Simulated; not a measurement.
# Cl2Ba2H2, r2SCAN: a self-consistent calculation at fixed positions

Program: an electronic-structure code (development build), plane waves with its own PAW datasets. The cell is a slab in vacuum. It was generated, and needn't be a real material.

## Input

Lengths are in Å, energies in eV and positions fractional. Keys for the starting density, mixing and convergence are left out.

```yaml
crystal:
  lattice:
    - [7.169941, 0.0, 0.0]
    - [-0.176514, 4.227917, 0.0]
    - [0.0, 0.0, 19.58348689]
  atoms:
    - { symbol: Cl, position: [0.646911, 0.178285, 0.56596085] }
    - { symbol: Cl, position: [0.344652, 0.732312, 0.46543433] }
    - { symbol: Ba, position: [0.247679, 0.272737, 0.55865643] }
    - { symbol: Ba, position: [0.791, 0.757582, 0.43403915] }
    - { symbol: H, position: [0.018483, 0.702202, 0.55310387] }
    - { symbol: H, position: [0.017065, 0.258676, 0.45042155] }
kpoints:
  mp_grid: { grid: [3, 4, 1], shift: [0.5, 0.0, 0.0] }
magnetization:
  spin_polarized: false
scf:
  occupations: { method: fermi_dirac }
  lower_state_search: "off"
hamiltonian:
  pseudopotentials: { kind: paw }
  xc: r2scan
efield:
  axis: 3
  dipole_correction: true
  amplitude: 0.032
basis:
  ecutwfc: 500
```

## Result

- Free energy: -14135.5365 eV per cell, -2355.9228 eV per atom (its zero depends on the PAW datasets)
- Energy extrapolated to zero smearing: -14135.5362 eV per cell
- Valence electrons: 36
- k-points at the start of the run: 7
- Spin: not polarised

Electrons near each atom are the smooth valence density's integral over a sphere (radii in Å: Cl 1.28, Ba 1.40, H 0.66). The spheres may overlap, only waves up to 11 Å⁻¹ are summed, and the values aren't ionic charges.

| Atom | Electrons |
|---|---|
| Cl 1 | 6.22 |
| Cl 2 | 6.28 |
| Ba 3 | 7.39 |
| Ba 4 | 7.29 |
| H 5 | 0.62 |
| H 6 | 0.62 |

Long-wave Fourier components of the smooth valence density, as the integral over the cell of the density times exp(-iG·r), in electrons:

| h k l | d, Å | Re | Im |
|---|---|---|---|
| 0 0 1 | 19.584 | -33.0 | 1.00 |
| 0 0 2 | 9.792 | 24.9 | -1.67 |
| 1 0 0 | 7.164 | -3.08 | -0.72 |
| 1 0 1 | 6.728 | 5.16 | -0.37 |
| 1 0 -1 | 6.728 | 0.67 | 2.60 |
| 0 0 3 | 6.528 | -14.2 | 1.81 |
| 1 0 2 | 5.782 | -6.24 | 0.37 |
| 1 0 -2 | 5.782 | 1.32 | -4.57 |
| 0 0 4 | 4.896 | 3.75 | -1.37 |
| 1 0 3 | 4.825 | 5.99 | 0.55 |
| 1 0 -3 | 4.825 | -2.33 | 5.88 |
| 0 1 0 | 4.228 | 0.79 | 0.44 |
| 0 1 1 | 4.133 | 5.61 | -0.05 |
| 0 1 -1 | 4.133 | -6.90 | -1.16 |

This state isn't known to be the ground state.
